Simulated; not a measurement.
# Cd2Cu2F8, r2SCAN: a self-consistent calculation at fixed positions

Program: an electronic-structure code (development build), plane waves with its own PAW datasets. The cell is a slab in vacuum. It was generated, and needn't be a real material.

## Input

Lengths are in Å, energies in eV and positions fractional. Keys for the starting density, mixing and convergence are left out.

```yaml
crystal:
  lattice:
    - [5.236912, 0.0, 0.0]
    - [-2.51649, 5.831072, 0.0]
    - [0.0, 0.0, 20.92003767]
  atoms:
    - { symbol: Cd, position: [0.527292, 0.128645, 0.58786199] }
    - { symbol: Cd, position: [0.173612, 0.355065, 0.47175421] }
    - { symbol: Cu, position: [0.883623, 0.747083, 0.53058944] }
    - { symbol: Cu, position: [0.445691, 0.929784, 0.41475927] }
    - { symbol: F, position: [0.913116, 0.459028, 0.53673494] }
    - { symbol: F, position: [0.143246, 0.673308, 0.42218527] }
    - { symbol: F, position: [0.603914, 0.619567, 0.45967218] }
    - { symbol: F, position: [0.387223, 0.394492, 0.56792611] }
    - { symbol: F, position: [0.780647, 0.233303, 0.40630902] }
    - { symbol: F, position: [0.84389, 0.031451, 0.51823286] }
    - { symbol: F, position: [0.363141, 0.078529, 0.48125692] }
    - { symbol: F, position: [0.109808, 0.853392, 0.59369098] }
kpoints:
  mp_grid: { grid: [4, 3, 1], shift: [0.0, 0.5, 0.0] }
magnetization:
  spin_polarized: false
scf:
  occupations: { method: fermi_dirac }
  lower_state_search: "off"
hamiltonian:
  pseudopotentials: { kind: paw }
  xc: r2scan
efield:
  axis: 3
  dipole_correction: true
  amplitude: -0.183
basis:
  ecutwfc: 500
```

## Result

- Free energy: -36274.1591 eV per cell, -3022.8466 eV per atom (its zero depends on the PAW datasets)
- Energy extrapolated to zero smearing: -36274.0319 eV per cell
- Valence electrons: 134
- k-points at the start of the run: 7
- Spin: not polarised

Electrons near each atom are the smooth valence density's integral over a sphere (radii in Å: Cd 1.40, Cu 1.40, F 0.96). The spheres may overlap, only waves up to 11 Å⁻¹ are summed, and the values aren't ionic charges.

| Atom | Electrons |
|---|---|
| Cd 1 | 18.44 |
| Cd 2 | 18.54 |
| Cu 3 | 19.24 |
| Cu 4 | 18.89 |
| F 5 | 6.72 |
| F 6 | 6.73 |
| F 7 | 6.69 |
| F 8 | 6.70 |
| F 9 | 6.66 |
| F 10 | 6.70 |
| F 11 | 6.74 |
| F 12 | 6.78 |

Long-wave Fourier components of the smooth valence density, as its integral over the cell times exp(-iG·r), in electrons:

| h k l | d, Å | Re | Im |
|---|---|---|---|
| 0 0 1 | 20.920 | -123 | 0.24 |
| 0 0 2 | 10.460 | 91.9 | -0.31 |
| 0 0 3 | 6.973 | -51.3 | 0.21 |
| 0 1 0 | 5.831 | 13.8 | -2.96 |
| 0 1 1 | 5.617 | -6.63 | 3.40 |
| 0 1 -1 | 5.617 | -14.0 | 1.26 |
| 0 0 4 | 5.230 | 12.3 | -0.18 |
| 0 1 2 | 5.093 | -4.46 | -2.47 |
| 0 1 -2 | 5.093 | 6.91 | 0.99 |
| 1 0 0 | 4.808 | -6.73 | -5.63 |
| 1 -1 0 | 4.746 | -16.9 | -12.8 |
| 1 0 1 | 4.686 | -1.04 | 6.87 |
| 1 0 -1 | 4.686 | 8.17 | 2.73 |
| 1 -1 1 | 4.628 | 25.7 | 19.3 |

This state isn't known to be the ground state.
